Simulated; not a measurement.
# Si2Pt2Th, HSE06: a self-consistent calculation at fixed positions

Program: an electronic-structure code (development build), plane waves with its own PAW datasets. The cell matches entry 1538199 of the Crystallography Open Database, at 0.975 times its volume per atom.

## Input

Lengths are in Å, energies in eV and positions fractional. Keys for the starting density, mixing and convergence are left out.

```yaml
crystal:
  lattice:
    - [0.0, 4.219104, 0.0]
    - [4.219104, 0.0, 0.0]
    - [2.109552, 2.109552, -4.850815]
  atoms:
    - { symbol: Si, position: [0.375, 0.375, 0.25] }
    - { symbol: Si, position: [0.625, 0.625, 0.75] }
    - { symbol: Pt, position: [0.75, 0.25, 0.5] }
    - { symbol: Pt, position: [0.25, 0.75, 0.5] }
    - { symbol: Th, position: [0.0, 0.0, 0.0] }
kpoints:
  mp_grid: { grid: [3, 3, 3], shift: [0, 0, 0] }
magnetization:
  spin_polarized: false
scf:
  occupations: { method: fermi_dirac }
hamiltonian:
  pseudopotentials: { kind: paw }
  xc: hse06
basis:
  ecutwfc: 420
```

## Result

The hybrid ran on the mesh above. Its free energy and density were then corrected to a 5×5×4 mesh, by adding the change that a PBE run showed between the two meshes.

- Free energy: -39564.6230 eV per cell, -7912.9246 eV per atom (its zero depends on the PAW datasets)
- Valence electrons: 56
- k-points at the start of the run: 6
- Spin: not polarised

Electrons near each atom are the smooth valence density's integral over a sphere (radii in Å: Si 1.40, Pt 1.40, Th 1.40). The spheres may overlap, only waves up to 11 Å⁻¹ are summed, and the values aren't ionic charges.

| Atom | Electrons |
|---|---|
| Si 1 | 3.92 |
| Si 2 | 3.92 |
| Pt 3 | 17.39 |
| Pt 4 | 17.39 |
| Th 5 | 8.48 |

Long-wave Fourier components of the smooth valence density, as its integral over the cell times exp(-iG·r), in electrons:

| h k l | d, Å | Re | Im |
|---|---|---|---|
| 0 0 1 | 4.851 | -21.9 | 0.00 |
| 0 1 0 | 3.869 | 3.12 | 0.00 |
| 0 1 1 | 3.869 | 3.12 | 0.00 |
| 1 0 0 | 3.869 | 3.12 | 0.00 |
| 1 0 1 | 3.869 | 3.12 | 0.00 |
| 1 1 1 | 2.983 | -15.9 | 0.00 |
| 1 -1 0 | 2.983 | -16.0 | 0.00 |
| 0 1 2 | 2.567 | 3.35 | 0.00 |
| 0 1 -1 | 2.567 | 3.35 | 0.00 |
| 1 0 2 | 2.567 | 3.35 | 0.00 |
| 1 0 -1 | 2.567 | 3.35 | 0.00 |
| 1 1 0 | 2.541 | 20.7 | 0.00 |
| 1 1 2 | 2.541 | 20.7 | 0.00 |
| 1 -1 1 | 2.541 | 20.7 | 0.00 |

This state isn't known to be the ground state.
